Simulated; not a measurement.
# Lu2B2Al, r2SCAN: a self-consistent calculation at fixed positions

Program: an electronic-structure code (development build), plane waves with its own PAW datasets. The cell is a known structure type with other elements put in, then strained and with its atoms displaced. It was generated, and needn't be a real material.

## Input

Lengths are in Å, energies in eV and positions fractional. Keys for the starting density, mixing and convergence are left out.

```yaml
crystal:
  lattice:
    - [-0.09783, 0.008751, 3.763208]
    - [3.995174, -2.690005, 1.772521]
    - [4.049829, 2.62583, -1.978304]
  atoms:
    - { symbol: Lu, position: [0.509028, 0.711365, 0.738672] }
    - { symbol: Lu, position: [0.466014, 0.295634, 0.288565] }
    - { symbol: B, position: [0.754718, 0.709765, 0.321637] }
    - { symbol: B, position: [0.308351, 0.206687, 0.771985] }
    - { symbol: Al, position: [0.900281, 0.043786, 0.929622] }
kpoints:
  mp_grid: { grid: [6, 4, 4], shift: [0.5, 0.0, 0.0] }
magnetization:
  spin_polarized: false
scf:
  occupations: { method: fermi_dirac, width: 0.0177 }
  lower_state_search: "off"
hamiltonian:
  pseudopotentials: { kind: paw }
  xc: r2scan
basis:
  ecutwfc: 500
```

## Result

- Free energy: -30340.3440 eV per cell, -6068.0688 eV per atom (its zero depends on the PAW datasets)
- Energy extrapolated to zero smearing: -30340.3429 eV per cell
- Valence electrons: 59
- k-points at the start of the run: 48
- Spin: not polarised

Electrons near each atom are the smooth valence density's integral over a sphere (radii in Å: Lu 1.40, B 1.15, Al 1.40). The spheres may overlap, only waves up to 11 Å⁻¹ are summed, and the values aren't ionic charges.

| Atom | Electrons |
|---|---|
| Lu 1 | 23.02 |
| Lu 2 | 22.94 |
| B 3 | 2.42 |
| B 4 | 2.84 |
| Al 5 | 2.67 |

Long-wave Fourier components of the smooth valence density, as its integral over the cell times exp(-iG·r), in electrons:

| h k l | d, Å | Re | Im |
|---|---|---|---|
| 0 1 0 | 4.471 | -9.25 | -0.17 |
| 0 0 1 | 4.406 | -5.68 | 1.46 |
| 0 1 1 | 4.018 | -30.9 | 4.02 |
| 1 0 -1 | 3.475 | 8.12 | 1.64 |
| 1 1 0 | 3.340 | 2.15 | 0.37 |
| 1 0 0 | 3.077 | -34.5 | -2.26 |
| 1 1 -1 | 3.065 | -33.0 | -4.57 |
| 0 1 -1 | 2.662 | 29.8 | 0.47 |
| 1 -1 -1 | 2.506 | 24.9 | 4.90 |
| 1 0 -2 | 2.477 | 27.4 | 7.17 |
| 0 2 1 | 2.408 | 19.0 | -2.45 |
| 1 2 0 | 2.399 | 27.5 | 1.16 |
| 1 1 1 | 2.385 | 28.1 | -0.83 |
| 0 1 2 | 2.378 | 15.4 | -2.77 |

This state isn't known to be the ground state.
